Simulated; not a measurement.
# MnCo2, PBEsol: a self-consistent calculation at fixed positions

Program: an electronic-structure code (development build), plane waves with its own PAW datasets. The cell is a known structure type with other elements put in, at an estimated volume, with no exact symmetry. It was generated, and needn't be a real material.

## Input

Lengths are in Å, energies in eV and positions fractional. Keys for the starting density, mixing and convergence are left out.

```yaml
crystal:
  lattice:
    - [2.62138259, -0.05719029, 0.00354258]
    - [-1.37674589, 2.27200219, 0.01256083]
    - [-0.02239434, 0.20945113, 6.6818266]
  atoms:
    - { symbol: Mn, position: [0.982827824, 0.96929793, 0.002389748], spin: 2.73, spin_axis: [0.82292, -0.33264, 0.4606] }
    - { symbol: Co, position: [0.344190039, 0.708102236, 0.326252487], spin: 1.82, spin_axis: [-0.56615, -0.54812, 0.61567] }
    - { symbol: Co, position: [0.687525829, 0.325994509, 0.662859868], spin: 1.82, spin_axis: [-0.82292, 0.33264, -0.4606] }
kpoints:
  mp_grid: { grid: [8, 8, 3], shift: [0.0, 0.0, 0.5] }
magnetization:
  noncollinear: true
  spin_orbit: false
scf:
  occupations: { method: gaussian, width: 0.0798 }
hamiltonian:
  pseudopotentials: { kind: paw }
  xc: pbesol
basis:
  ecutwfc: 420
```

## Result

The moments were held by a constraint that the input above leaves out: spin_locking {"lock_directions": true}.

- Free energy: -14053.2939 eV per cell, -4684.4313 eV per atom (its zero depends on the PAW datasets)
- Energy extrapolated to zero smearing: -14053.2843 eV per cell
- Valence electrons: 49
- k-points at the start of the run: 98
- Spin: spinor wavefunctions
- Total spin moment of the cell: about (-0.5, -0.9, 1.1) μB

Electrons near each atom are the smooth valence density's integral over a sphere (radii in Å: Mn 1.40, Co 1.39). The spheres may overlap, only waves up to 11 Å⁻¹ are summed, and the values aren't ionic charges. The spin moments are the program's own, under a smooth weight round each atom that overlaps its neighbours', so an atom can show some of a neighbour's spin and they needn't add up to the total.

| Atom | Electrons | Spin moment (x, y, z), μB |
|---|---|---|
| Mn 1 | 14.59 | 1.50, -0.60, 0.84 |
| Co 2 | 16.62 | -0.82, -0.81, 0.92 |
| Co 3 | 16.55 | -1.30, 0.53, -0.73 |

Long-wave Fourier components of the smooth valence density, as its integral over the cell times exp(-iG·r), in electrons:

| h k l | d, Å | Re | Im |
|---|---|---|---|
| 0 0 1 | 6.680 | -1.78 | -0.75 |
| 0 0 2 | 3.340 | -2.62 | -1.27 |
| 1 -1 0 | 2.313 | -5.38 | -0.82 |
| 0 1 0 | 2.240 | 0.63 | 2.40 |
| 0 0 3 | 2.227 | 28.9 | 1.75 |
| 1 0 0 | 2.212 | -1.57 | 1.84 |
| 1 -1 -1 | 2.199 | 1.09 | -0.38 |
| 1 -1 1 | 2.172 | 27.9 | 0.03 |
| 0 1 1 | 2.148 | 27.7 | -0.05 |
| 1 0 1 | 2.111 | -2.84 | 1.42 |
| 0 1 -1 | 2.100 | -4.83 | 3.38 |
| 1 0 -1 | 2.089 | 27.2 | -1.68 |
| 1 -1 -2 | 1.920 | 25.2 | -1.50 |
| 0 1 2 | 1.894 | -4.10 | 1.55 |
